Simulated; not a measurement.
# Rb4Ge2O8Li2, r2SCAN: a self-consistent calculation at fixed positions

Program: an electronic-structure code (development build), plane waves with its own PAW datasets. The cell is a known structure type with other elements put in, at an estimated volume. It was generated, and needn't be a real material.

## Input

Lengths are in Å, energies in eV and positions fractional. Keys for the starting density, mixing and convergence are left out.

```yaml
crystal:
  lattice:
    - [5.786458, 0.0, 0.0]
    - [2.893229, -5.820754, 0.0]
    - [0.0, 0.0, -7.876979]
  atoms:
    - { symbol: Rb, position: [0.3959, 0.2082, 0.0] }
    - { symbol: Rb, position: [0.6041, 0.7918, 0.5] }
    - { symbol: Ge, position: [0.3104, 0.3792, 0.5551] }
    - { symbol: Ge, position: [0.6896, 0.6208, 0.0551] }
    - { symbol: O, position: [0.1679, 0.6642, 0.5228] }
    - { symbol: O, position: [0.8321, 0.3358, 0.0228] }
    - { symbol: Rb, position: [0.9422, 0.1156, 0.3465] }
    - { symbol: Rb, position: [0.0578, 0.8844, 0.8465] }
    - { symbol: O, position: [0.3682, 0.2636, 0.3581] }
    - { symbol: O, position: [0.6318, 0.7364, 0.8581] }
    - { symbol: Li, position: [0.7935, 0.413, 0.7676] }
    - { symbol: Li, position: [0.2065, 0.587, 0.2676] }
    - { symbol: O, position: [0.1182, 0.2922, 0.6604] }
    - { symbol: O, position: [0.8818, 0.7078, 0.1604] }
    - { symbol: O, position: [0.5896, 0.2922, 0.6604] }
    - { symbol: O, position: [0.4104, 0.7078, 0.1604] }
kpoints:
  mp_grid: { grid: [4, 3, 3], shift: [0.0, 0.0, 0.0] }
magnetization:
  spin_polarized: false
scf:
  occupations: { method: tetrahedron }
  lower_state_search: "off"
hamiltonian:
  pseudopotentials: { kind: paw }
  xc: r2scan
basis:
  ecutwfc: 500
```

## Result

- Free energy: -26682.0750 eV per cell, -1667.6297 eV per atom (its zero depends on the PAW datasets)
- Valence electrons: 118
- k-points at the start of the run: 14
- Spin: not polarised

Electrons near each atom are the smooth valence density's integral over a sphere (radii in Å: Rb 1.40, Ge 1.40, O 0.95, Li 1.40). The spheres may overlap, only waves up to 11 Å⁻¹ are summed, and the values aren't ionic charges.

| Atom | Electrons |
|---|---|
| Rb 1 | 7.48 |
| Rb 2 | 7.48 |
| Ge 3 | 16.15 |
| Ge 4 | 16.15 |
| O 5 | 5.77 |
| O 6 | 5.77 |
| Rb 7 | 7.47 |
| Rb 8 | 7.47 |
| O 9 | 5.76 |
| O 10 | 5.76 |
| Li 11 | 3.79 |
| Li 12 | 3.79 |
| O 13 | 5.76 |
| O 14 | 5.76 |
| O 15 | 5.76 |
| O 16 | 5.76 |

Long-wave Fourier components of the smooth valence density, as its integral over the cell times exp(-iG·r), in electrons:

| h k l | d, Å | Re | Im |
|---|---|---|---|
| 0 1 0 | 5.821 | -20.5 | 0.00 |
| 1 0 0 | 5.182 | -8.86 | 0.00 |
| 1 1 0 | 5.182 | -8.86 | 0.00 |
| 0 1 1 | 4.681 | 8.96 | 16.0 |
| 0 1 -1 | 4.681 | -8.96 | 16.0 |
| 1 0 1 | 4.329 | 2.60 | 25.5 |
| 1 0 -1 | 4.329 | -2.60 | 25.5 |
| 1 1 1 | 4.329 | -2.60 | -25.5 |
| 1 1 -1 | 4.329 | 2.60 | -25.5 |
| 0 0 2 | 3.938 | 18.3 | -14.1 |
| 0 1 2 | 3.262 | -10.2 | 20.1 |
| 0 1 -2 | 3.262 | -10.2 | -20.1 |
| 1 2 0 | 3.223 | 22.2 | 0.00 |
| 1 -1 0 | 3.223 | 22.2 | 0.00 |

This state isn't known to be the ground state.
